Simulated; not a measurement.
# Hf5Ge5Ni5, a composed functional: a self-consistent calculation at fixed positions

Program: an electronic-structure code (development build), plane waves with its own PAW datasets. The cell is a slab in vacuum. It was generated, and needn't be a real material.

## Input

Lengths are in Å, energies in eV and positions fractional. Keys for the starting density, mixing and convergence are left out.

```yaml
crystal:
  lattice:
    - [4.259578, 0.0, 0.0]
    - [2.155379, -3.466038, 0.0]
    - [0.0, 0.0, 32.96387081]
  atoms:
    - { symbol: Hf, position: [0.283239, 0.301205, 0.25785807] }
    - { symbol: Hf, position: [0.602033, 0.613394, 0.36065975] }
    - { symbol: Hf, position: [0.953854, 0.928614, 0.4592111] }
    - { symbol: Hf, position: [0.226549, 0.319729, 0.56526413] }
    - { symbol: Hf, position: [0.547931, 0.625376, 0.66635009] }
    - { symbol: Ge, position: [0.271645, 0.293603, 0.33332648] }
    - { symbol: Ge, position: [0.605342, 0.601617, 0.43169775] }
    - { symbol: Ge, position: [0.915717, 0.963304, 0.53763789] }
    - { symbol: Ge, position: [0.239056, 0.318393, 0.63932592] }
    - { symbol: Ge, position: [0.601929, 0.62228, 0.74214193] }
    - { symbol: Ni, position: [0.648713, 0.584177, 0.28438768] }
    - { symbol: Ni, position: [0.943589, 0.976265, 0.38669121] }
    - { symbol: Ni, position: [0.292107, 0.269874, 0.48799578] }
    - { symbol: Ni, position: [0.591281, 0.612962, 0.58845189] }
    - { symbol: Ni, position: [0.947564, 0.957404, 0.69223642] }
kpoints:
  mp_grid: { grid: [5, 5, 1], shift: [0.0, 0.5, 0.0] }
magnetization:
  spin_polarized: false
scf:
  occupations: { method: fermi_dirac, width: 0.1225 }
  lower_state_search: "off"
hamiltonian:
  pseudopotentials: { kind: paw }
  xc: { exchange: { rpw86: 0.6, slater: 0.4 }, correlation: vwn5 }
efield:
  axis: 3
  dipole_correction: true
basis:
  ecutwfc: 420
```

## Result

- Free energy: -129341.4994 eV per cell, -8622.7666 eV per atom (its zero depends on the PAW datasets)
- Energy extrapolated to zero smearing: -129341.2181 eV per cell
- Valence electrons: 290
- k-points at the start of the run: 13
- Spin: not polarised

Electrons near each atom are the smooth valence density's integral over a sphere (radii in Å: Hf 1.40, Ge 1.40, Ni 1.38). The spheres may overlap, only waves up to 11 Å⁻¹ are summed, and the values aren't ionic charges.

| Atom | Electrons |
|---|---|
| Hf 1 | 24.02 |
| Hf 2 | 24.61 |
| Hf 3 | 24.50 |
| Hf 4 | 24.56 |
| Hf 5 | 24.54 |
| Ge 6 | 13.43 |
| Ge 7 | 13.56 |
| Ge 8 | 13.38 |
| Ge 9 | 13.45 |
| Ge 10 | 12.64 |
| Ni 11 | 17.84 |
| Ni 12 | 18.01 |
| Ni 13 | 17.80 |
| Ni 14 | 17.86 |
| Ni 15 | 17.72 |

Long-wave Fourier components of the smooth valence density, as the integral over the cell of the density times exp(-iG·r), in electrons:

| h k l | d, Å | Re | Im |
|---|---|---|---|
| 0 0 1 | 32.964 | -179 | -13.9 |
| 0 0 2 | 16.482 | -6.15 | 0.51 |
| 0 0 3 | 10.988 | 57.6 | 12.5 |
| 0 0 4 | 8.241 | 2.12 | 2.64 |
| 0 0 5 | 6.593 | -24.5 | -15.7 |
| 0 0 6 | 5.494 | -9.13 | -4.83 |
| 0 0 7 | 4.709 | 18.3 | 24.6 |
| 0 0 8 | 4.120 | -2.68 | 4.79 |
| 0 0 9 | 3.663 | 19.0 | -59.5 |
| 1 1 0 | 3.641 | 2.10 | -21.2 |
| 1 1 1 | 3.619 | 0.25 | 19.9 |
| 1 1 -1 | 3.619 | -13.3 | -16.0 |
| 1 0 0 | 3.617 | -22.4 | -2.51 |
| 1 0 1 | 3.596 | -7.31 | 4.48 |

This state isn't known to be the ground state. Spin polarisation was switched off, and a magnetic state may lie much lower.
